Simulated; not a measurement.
# Pt2Si2Te2SbAg, a composed functional: a self-consistent calculation at fixed positions

Program: an electronic-structure code (development build), plane waves with its own PAW datasets. The cell is a stack of two films. It was generated, and needn't be a real material.

## Input

Lengths are in Å, energies in eV and positions fractional. Keys for the starting density, mixing and convergence are left out.

```yaml
crystal:
  lattice:
    - [4.44083, -0.010102, 0.010136]
    - [0.009204, -4.038648, 0.007979]
    - [0.022402, -0.019351, 9.858466]
  atoms:
    - { symbol: Pt, position: [0.816058, 0.951324, 0.295206] }
    - { symbol: Pt, position: [0.347306, 0.916137, 0.282332] }
    - { symbol: Si, position: [0.130405, 0.952879, 0.044566] }
    - { symbol: Si, position: [0.653067, 0.368772, 0.156627] }
    - { symbol: Te, position: [0.37807, 0.716602, 0.477249] }
    - { symbol: Te, position: [0.881771, 0.215172, 0.83521] }
    - { symbol: Sb, position: [0.413333, 0.729472, 0.791228] }
    - { symbol: Ag, position: [0.914555, 0.213946, 0.48706] }
kpoints:
  mp_grid: { grid: [4, 5, 2], shift: [0.0, 0.0, 0.0] }
magnetization:
  spin_polarized: false
scf:
  occupations: { method: cold, width: 0.2203 }
  lower_state_search: "off"
hamiltonian:
  pseudopotentials: { kind: paw }
  xc: { exchange: r2scan, correlation: pbesol }
basis:
  ecutwfc: 500
```

## Result

- Free energy: -54502.1107 eV per cell, -6812.7638 eV per atom (its zero depends on the PAW datasets)
- Energy extrapolated to zero smearing: -54502.1191 eV per cell
- Valence electrons: 110
- k-points at the start of the run: 22
- Spin: not polarised

Electrons near each atom are the smooth valence density's integral over a sphere (radii in Å: Pt 1.40, Si 1.40, Te 1.40, Sb 1.40, Ag 1.40). The spheres may overlap, only waves up to 11 Å⁻¹ are summed, and the values aren't ionic charges.

| Atom | Electrons |
|---|---|
| Pt 1 | 18.20 |
| Pt 2 | 18.40 |
| Si 3 | 3.11 |
| Si 4 | 3.25 |
| Te 5 | 14.80 |
| Te 6 | 14.16 |
| Sb 7 | 13.01 |
| Ag 8 | 18.38 |

Long-wave Fourier components of the smooth valence density, as its integral over the cell times exp(-iG·r), in electrons:

| h k l | d, Å | Re | Im |
|---|---|---|---|
| 0 0 1 | 9.858 | -24.6 | -14.2 |
| 0 0 2 | 4.929 | -13.2 | 33.5 |
| 1 0 0 | 4.441 | 1.64 | 3.31 |
| 1 0 1 | 4.056 | -1.74 | 2.59 |
| 1 0 -1 | 4.042 | -2.02 | -0.22 |
| 0 1 0 | 4.039 | 27.1 | 6.20 |
| 0 1 1 | 3.742 | 3.98 | -23.5 |
| 0 1 -1 | 3.732 | -13.8 | 19.3 |
| 1 0 2 | 3.307 | 6.90 | 2.03 |
| 1 0 -2 | 3.292 | 15.3 | -2.82 |
| 0 0 3 | 3.286 | -23.8 | 2.37 |
| 0 1 2 | 3.130 | -17.4 | -3.22 |
| 0 1 -2 | 3.118 | -14.5 | -25.1 |
| 1 1 0 | 2.995 | 31.9 | -27.3 |

This state isn't known to be the ground state.
